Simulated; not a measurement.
# Zn2Cu2Se2, a composed functional: a self-consistent calculation at fixed positions

Program: an electronic-structure code (development build), plane waves with its own PAW datasets. The cell is a known structure type with other elements put in, then strained and with its atoms displaced. It was generated, and needn't be a real material.

## Input

Lengths are in Å, energies in eV and positions fractional. Keys for the starting density, mixing and convergence are left out.

```yaml
crystal:
  lattice:
    - [3.891286, -0.090965, 0.020511]
    - [-0.09019, 3.874743, 0.007817]
    - [0.031529, 0.01212, 5.875878]
  atoms:
    - { symbol: Zn, position: [0.248004, 0.773026, 0.081719], spin: 0.0 }
    - { symbol: Zn, position: [0.809508, 0.270969, 0.904104], spin: 0.0 }
    - { symbol: Cu, position: [0.316608, 0.256028, 0.431757], spin: 1.0 }
    - { symbol: Cu, position: [0.772219, 0.724924, 0.535918], spin: -1.0 }
    - { symbol: Se, position: [0.283137, 0.292634, 0.89026], spin: 0.0 }
    - { symbol: Se, position: [0.765361, 0.74479, 0.115287], spin: 0.0 }
kpoints:
  mp_grid: { grid: [3, 3, 2], shift: [0, 0, 0] }
magnetization:
  spin_polarized: true
scf:
  occupations: { method: fermi_dirac }
hamiltonian:
  pseudopotentials: { kind: paw }
  xc:
    exchange: pbe
    correlation: pbe
    exx: { coeff: 0.494, omega: 0.235 }
basis:
  ecutwfc: 420
```

## Result

The hybrid ran on the mesh above. Its free energy and density were then corrected to a 5×5×3 mesh, by adding the change that a PBE run showed between the two meshes.

- Free energy: -30817.9924 eV per cell, -5136.3321 eV per atom (its zero depends on the PAW datasets)
- Valence electrons: 94
- k-points at the start of the run: 10
- Spin: collinear
- Total spin moment of the cell: about -0.7 μB

Electrons near each atom are the smooth valence density's integral over a sphere (radii in Å: Zn 1.40, Cu 1.40, Se 1.40). The spheres may overlap, only waves up to 11 Å⁻¹ are summed, and the values aren't ionic charges. The spin moments are the program's own, from other spheres that don't overlap.

| Atom | Electrons | Spin moment, μB |
|---|---|---|
| Zn 1 | 13.09 | -0.01 |
| Zn 2 | 13.08 | -0.01 |
| Cu 3 | 18.27 | -0.08 |
| Cu 4 | 18.32 | -0.07 |
| Se 5 | 16.42 | -0.04 |
| Se 6 | 16.32 | -0.03 |

Long-wave Fourier components of the smooth valence density, as its integral over the cell times exp(-iG·r), in electrons:

| h k l | d, Å | Re | Im |
|---|---|---|---|
| 0 0 1 | 5.876 | 6.67 | -2.95 |
| 1 0 0 | 3.888 | -2.09 | 0.79 |
| 0 1 0 | 3.872 | -6.76 | 0.23 |
| 1 0 1 | 3.259 | 2.00 | -0.52 |
| 0 1 1 | 3.240 | 14.5 | -3.61 |
| 1 0 -1 | 3.226 | 8.65 | -5.62 |
| 0 1 -1 | 3.226 | -13.8 | 2.89 |
| 0 0 2 | 2.938 | 33.4 | 5.18 |
| 1 -1 0 | 2.810 | 31.8 | -9.50 |
| 1 1 0 | 2.682 | -30.7 | 6.28 |
| 1 -1 1 | 2.539 | -26.0 | 5.36 |
| 1 -1 -1 | 2.530 | -17.8 | 11.4 |
| 1 1 1 | 2.449 | 23.6 | -2.16 |
| 1 1 -1 | 2.430 | 20.1 | -8.01 |

This state isn't known to be the ground state.
